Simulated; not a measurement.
# O2Pa2Br6, r2SCANh: a self-consistent calculation at fixed positions

Program: an electronic-structure code (development build), plane waves with its own PAW datasets. The cell matches entry 2106490 of the Crystallography Open Database, at 1.038 times its volume per atom.

## Input

Lengths are in Å, energies in eV and positions fractional. Keys for the starting density, mixing and convergence are left out.

```yaml
crystal:
  lattice:
    - [0.0, 3.919987, 0.0]
    - [8.562503, -1.959993, 0.0]
    - [3.794722, 0.0, -8.656943]
  atoms:
    - { symbol: O, position: [0.731, 0.462, 0.579] }
    - { symbol: O, position: [0.269, 0.538, 0.421] }
    - { symbol: Pa, position: [0.196, 0.392, 0.6849] }
    - { symbol: Pa, position: [0.804, 0.608, 0.3151] }
    - { symbol: Br, position: [0.33, 0.66, 0.7505] }
    - { symbol: Br, position: [0.67, 0.34, 0.2495] }
    - { symbol: Br, position: [0.6169, 0.2338, 0.9341] }
    - { symbol: Br, position: [0.3831, 0.7662, 0.0659] }
    - { symbol: Br, position: [0.0479, 0.0958, 0.6497] }
    - { symbol: Br, position: [0.9521, 0.9042, 0.3503] }
kpoints:
  mp_grid: { grid: [3, 2, 1], shift: [0, 0, 0] }
magnetization:
  spin_polarized: false
scf:
  occupations: { method: gaussian, width: 0.0142 }
hamiltonian:
  pseudopotentials: { kind: paw }
  xc: r2scanh
basis:
  ecutwfc: 500
```

## Result

The hybrid ran on the mesh above. Its free energy and density were then corrected to a 5×3×2 mesh, by adding the change that an r2SCAN run showed between the two meshes.

- Free energy: -45221.8328 eV per cell, -4522.1833 eV per atom (its zero depends on the PAW datasets)
- Valence electrons: 80
- k-points at the start of the run: 4
- Spin: not polarised

Electrons near each atom are the smooth valence density's integral over a sphere (radii in Å: O 0.95, Pa 1.40, Br 1.40). The spheres may overlap, only waves up to 11 Å⁻¹ are summed, and the values aren't ionic charges.

| Atom | Electrons |
|---|---|
| O 1 | 5.85 |
| O 2 | 5.85 |
| Pa 3 | 9.71 |
| Pa 4 | 9.71 |
| Br 5 | 6.14 |
| Br 6 | 6.14 |
| Br 7 | 6.11 |
| Br 8 | 6.11 |
| Br 9 | 6.11 |
| Br 10 | 6.11 |

Long-wave Fourier components of the smooth valence density, as its integral over the cell times exp(-iG·r), in electrons:

| h k l | d, Å | Re | Im |
|---|---|---|---|
| 0 0 1 | 8.657 | -15.0 | 0.00 |
| 0 1 0 | 7.842 | -23.1 | 0.00 |
| 0 1 1 | 7.500 | 25.2 | 0.00 |
| 0 1 -1 | 4.913 | -0.58 | 0.00 |
| 0 1 2 | 4.663 | -1.40 | 0.00 |
| 0 0 2 | 4.329 | -10.3 | 0.00 |
| 0 2 1 | 4.274 | -18.8 | 0.00 |
| 0 2 0 | 3.921 | 3.29 | 0.00 |
| 1 0 0 | 3.803 | 0.92 | 0.00 |
| 1 -1 0 | 3.803 | 0.92 | 0.00 |
| 0 2 2 | 3.750 | 7.21 | 0.00 |
| 1 0 1 | 3.614 | 2.21 | 0.00 |
| 1 -1 -1 | 3.614 | 2.21 | 0.00 |
| 1 0 -1 | 3.363 | -19.8 | 0.00 |

This state isn't known to be the ground state.
